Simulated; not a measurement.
# Ir4As8, r2SCAN: a self-consistent calculation at fixed positions

Program: an electronic-structure code (development build), plane waves with its own PAW datasets. The cell is a slab in vacuum. It was generated, and needn't be a real material.

## Input

Lengths are in Å, energies in eV and positions fractional. Keys for the starting density, mixing and convergence are left out.

```yaml
crystal:
  lattice:
    - [6.047752, 0.0, 0.0]
    - [0.000944, 6.06204, 0.0]
    - [0.0, 0.0, 21.19645137]
  atoms:
    - { symbol: Ir, position: [0.973971, 0.99766, 0.57932077] }
    - { symbol: Ir, position: [0.435558, 0.512142, 0.55555325] }
    - { symbol: Ir, position: [0.639996, 0.997128, 0.42114315] }
    - { symbol: Ir, position: [0.162446, 0.501497, 0.44426431] }
    - { symbol: As, position: [0.072405, 0.369868, 0.54792815] }
    - { symbol: As, position: [0.343522, 0.862636, 0.58769735] }
    - { symbol: As, position: [0.527532, 0.627459, 0.45237765] }
    - { symbol: As, position: [0.256535, 0.127907, 0.415822] }
    - { symbol: As, position: [0.798154, 0.62284, 0.59898948] }
    - { symbol: As, position: [0.60388, 0.112915, 0.53807816] }
    - { symbol: As, position: [0.795574, 0.375657, 0.40101052] }
    - { symbol: As, position: [0.004507, 0.871457, 0.46348909] }
kpoints:
  mp_grid: { grid: [3, 3, 1], shift: [0.0, 0.5, 0.0] }
magnetization:
  spin_polarized: false
scf:
  occupations: { method: fermi_dirac, width: 0.0394 }
  lower_state_search: "off"
hamiltonian:
  pseudopotentials: { kind: paw }
  xc: r2scan
efield:
  axis: 3
  dipole_correction: true
  amplitude: -0.158
basis:
  ecutwfc: 500
```

## Result

- Free energy: -86710.8000 eV per cell, -7225.9000 eV per atom (its zero depends on the PAW datasets)
- Energy extrapolated to zero smearing: -86710.7767 eV per cell
- Valence electrons: 188
- k-points at the start of the run: 5
- Spin: not polarised

Electrons near each atom are the smooth valence density's integral over a sphere (radii in Å: Ir 1.40, As 1.40). The spheres may overlap, only waves up to 11 Å⁻¹ are summed, and the values aren't ionic charges.

| Atom | Electrons |
|---|---|
| Ir 1 | 16.10 |
| Ir 2 | 16.29 |
| Ir 3 | 16.06 |
| Ir 4 | 16.25 |
| As 5 | 14.44 |
| As 6 | 14.35 |
| As 7 | 14.51 |
| As 8 | 14.20 |
| As 9 | 14.06 |
| As 10 | 14.15 |
| As 11 | 14.05 |
| As 12 | 14.25 |

Long-wave Fourier components of the smooth valence density, as its integral over the cell times exp(-iG·r), in electrons:

| h k l | d, Å | Re | Im |
|---|---|---|---|
| 0 0 1 | 21.197 | -168 | 0.52 |
| 0 0 2 | 10.598 | 115 | -0.68 |
| 0 0 3 | 7.066 | -46.4 | 0.32 |
| 0 1 0 | 6.062 | -0.20 | 2.99 |
| 1 0 0 | 6.048 | 0.70 | 0.68 |
| 0 1 1 | 5.828 | -10.7 | -2.44 |
| 0 1 -1 | 5.828 | 12.0 | -2.88 |
| 1 0 1 | 5.816 | 1.31 | 3.75 |
| 1 0 -1 | 5.816 | -1.56 | -1.29 |
| 0 0 4 | 5.299 | -16.7 | 0.40 |
| 0 1 2 | 5.262 | 14.1 | 1.50 |
| 0 1 -2 | 5.262 | -17.9 | 2.13 |
| 1 0 2 | 5.253 | -3.32 | -9.40 |
| 1 0 -2 | 5.253 | 0.85 | -1.98 |

This state isn't known to be the ground state.
